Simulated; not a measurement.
# PrCo2Si2Ge4Ca2S4, r2SCAN: a self-consistent calculation at fixed positions

Program: an electronic-structure code (development build), plane waves with its own PAW datasets. The cell is a stack of two films. It was generated, and needn't be a real material.

## Input

Lengths are in Å, energies in eV and positions fractional. Keys for the starting density, mixing and convergence are left out.

```yaml
crystal:
  lattice:
    - [4.191975, -0.027342, -0.027575]
    - [-0.027342, 4.157894, -0.068538]
    - [-0.11737, -0.291723, 18.089183]
  atoms:
    - { symbol: Pr, position: [0.821555, 0.505753, 0.034091] }
    - { symbol: Co, position: [0.809786, 0.017008, 0.167563] }
    - { symbol: Co, position: [0.328563, 0.510226, 0.170156] }
    - { symbol: Si, position: [0.311522, 0.012667, 0.098431] }
    - { symbol: Si, position: [0.830804, 0.51041, 0.234018] }
    - { symbol: Ge, position: [0.259313, 0.468359, 0.761628] }
    - { symbol: Ge, position: [0.750522, 0.96472, 0.941874] }
    - { symbol: Ca, position: [0.266356, 0.464173, 0.330315] }
    - { symbol: Ca, position: [0.73869, 0.970564, 0.677034] }
    - { symbol: S, position: [0.244927, 0.460088, 0.579614] }
    - { symbol: S, position: [0.747702, 0.965421, 0.427686] }
    - { symbol: Ge, position: [0.749189, 0.467496, 0.505809] }
    - { symbol: Ge, position: [0.24502, 0.960557, 0.502617] }
    - { symbol: S, position: [0.739208, 0.458524, 0.85252] }
    - { symbol: S, position: [0.247462, 0.970533, 0.852236] }
kpoints:
  mp_grid: { grid: [4, 4, 1], shift: [0.5, 0.0, 0.5] }
magnetization:
  spin_polarized: false
scf:
  occupations: { method: cold, width: 0.0102 }
  lower_state_search: standard
hamiltonian:
  pseudopotentials: { kind: paw }
  xc: r2scan
basis:
  ecutwfc: 500
```

## Result

- Free energy: -42964.5380 eV per cell, -2864.3025 eV per atom (its zero depends on the PAW datasets)
- Energy extrapolated to zero smearing: -42964.5378 eV per cell
- Valence electrons: 155
- k-points at the start of the run: 8
- Spin: not polarised

Electrons near each atom are the smooth valence density's integral over a sphere (radii in Å: Pr 1.40, Co 1.39, Si 1.40, Ge 1.40, Ca 1.40, S 1.32). The spheres may overlap, only waves up to 11 Å⁻¹ are summed, and the values aren't ionic charges.

| Atom | Electrons |
|---|---|
| Pr 1 | 10.53 |
| Co 2 | 16.64 |
| Co 3 | 16.71 |
| Si 4 | 3.39 |
| Si 5 | 3.52 |
| Ge 6 | 12.72 |
| Ge 7 | 12.96 |
| Ca 8 | 8.48 |
| Ca 9 | 8.29 |
| S 10 | 5.42 |
| S 11 | 5.41 |
| Ge 12 | 12.94 |
| Ge 13 | 12.94 |
| S 14 | 5.25 |
| S 15 | 5.23 |

Long-wave Fourier components of the smooth valence density, as its integral over the cell times exp(-iG·r), in electrons:

| h k l | d, Å | Re | Im |
|---|---|---|---|
| 0 0 1 | 18.081 | 6.24 | -8.93 |
| 0 0 2 | 9.040 | 7.17 | -16.7 |
| 0 0 3 | 6.027 | -41.0 | -1.47 |
| 0 0 4 | 4.520 | 13.2 | 21.2 |
| 1 0 0 | 4.191 | 0.56 | 7.99 |
| 0 1 0 | 4.156 | -8.23 | -0.31 |
| 1 0 -1 | 4.095 | 1.13 | 16.4 |
| 0 1 -1 | 4.080 | 4.23 | -2.43 |
| 1 0 1 | 4.071 | 3.39 | 15.5 |
| 0 1 1 | 4.022 | 3.25 | 5.60 |
| 0 1 -2 | 3.824 | 15.2 | 2.27 |
| 1 0 -2 | 3.822 | 2.64 | 22.9 |
| 1 0 2 | 3.783 | 6.23 | 22.3 |
| 0 1 2 | 3.730 | 13.5 | 7.47 |

This state isn't known to be the ground state.
